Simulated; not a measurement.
# O6Si2V2, r2SCAN: a self-consistent calculation at fixed positions

Program: an electronic-structure code (development build), plane waves with its own PAW datasets. The cell is a known structure type with other elements put in, at an estimated volume. It was generated, and needn't be a real material.

## Input

Lengths are in Å, energies in eV and positions fractional. Keys for the starting density, mixing and convergence are left out.

```yaml
crystal:
  lattice:
    - [4.77822965, 0.0, 0.0]
    - [0.0, 8.41405446, 0.0]
    - [0.0, 0.0, 2.92157402]
  atoms:
    - { symbol: O, position: [0.87, 0.25, 0.0] }
    - { symbol: O, position: [0.13, 0.75, 0.0] }
    - { symbol: O, position: [0.2813, 0.0838, 0.5] }
    - { symbol: O, position: [0.7187, 0.9162, 0.5] }
    - { symbol: O, position: [0.2813, 0.4162, 0.5] }
    - { symbol: O, position: [0.7187, 0.5838, 0.5] }
    - { symbol: Si, position: [0.0743, 0.25, 0.5] }
    - { symbol: Si, position: [0.9257, 0.75, 0.5] }
    - { symbol: V, position: [0.5, 0.0, 0.0] }
    - { symbol: V, position: [0.5, 0.5, 0.0] }
kpoints:
  mp_grid: { grid: [4, 2, 6], shift: [0.0, 0.5, 0.0] }
magnetization:
  spin_polarized: false
scf:
  occupations: { method: fermi_dirac, width: 0.0159 }
  lower_state_search: "off"
hamiltonian:
  pseudopotentials: { kind: paw }
  xc: r2scan
basis:
  ecutwfc: 500
```

## Result

- Free energy: -10528.1650 eV per cell, -1052.8165 eV per atom (its zero depends on the PAW datasets)
- Energy extrapolated to zero smearing: -10528.1622 eV per cell
- Valence electrons: 70
- k-points at the start of the run: 12
- Spin: not polarised

Electrons near each atom are the smooth valence density's integral over a sphere (radii in Å: O 0.95, Si 1.40, V 1.40). The spheres may overlap, only waves up to 11 Å⁻¹ are summed, and the values aren't ionic charges.

| Atom | Electrons |
|---|---|
| O 1 | 5.81 |
| O 2 | 5.81 |
| O 3 | 5.89 |
| O 4 | 5.89 |
| O 5 | 5.89 |
| O 6 | 5.89 |
| Si 7 | 5.58 |
| Si 8 | 5.58 |
| V 9 | 12.84 |
| V 10 | 12.84 |

Long-wave Fourier components of the smooth valence density, as its integral over the cell times exp(-iG·r), in electrons:

| h k l | d, Å | Re | Im |
|---|---|---|---|
| 1 0 0 | 4.778 | -14.2 | 0.00 |
| 0 2 0 | 4.207 | 16.4 | 0.00 |
| 1 1 0 | 4.155 | -4.41 | 0.00 |
| 1 -1 0 | 4.155 | 4.41 | 0.00 |
| 1 2 0 | 3.158 | -27.0 | 0.00 |
| 1 -2 0 | 3.158 | -27.0 | 0.00 |
| 0 0 1 | 2.922 | 5.86 | 0.00 |
| 1 0 1 | 2.493 | -6.79 | 0.00 |
| 1 0 -1 | 2.493 | -6.79 | 0.00 |
| 1 3 0 | 2.419 | -20.3 | 0.00 |
| 1 -3 0 | 2.419 | 20.3 | 0.00 |
| 0 2 1 | 2.400 | -0.41 | 0.00 |
| 0 2 -1 | 2.400 | -0.41 | 0.00 |
| 1 1 1 | 2.390 | 13.3 | 0.00 |

This state isn't known to be the ground state.
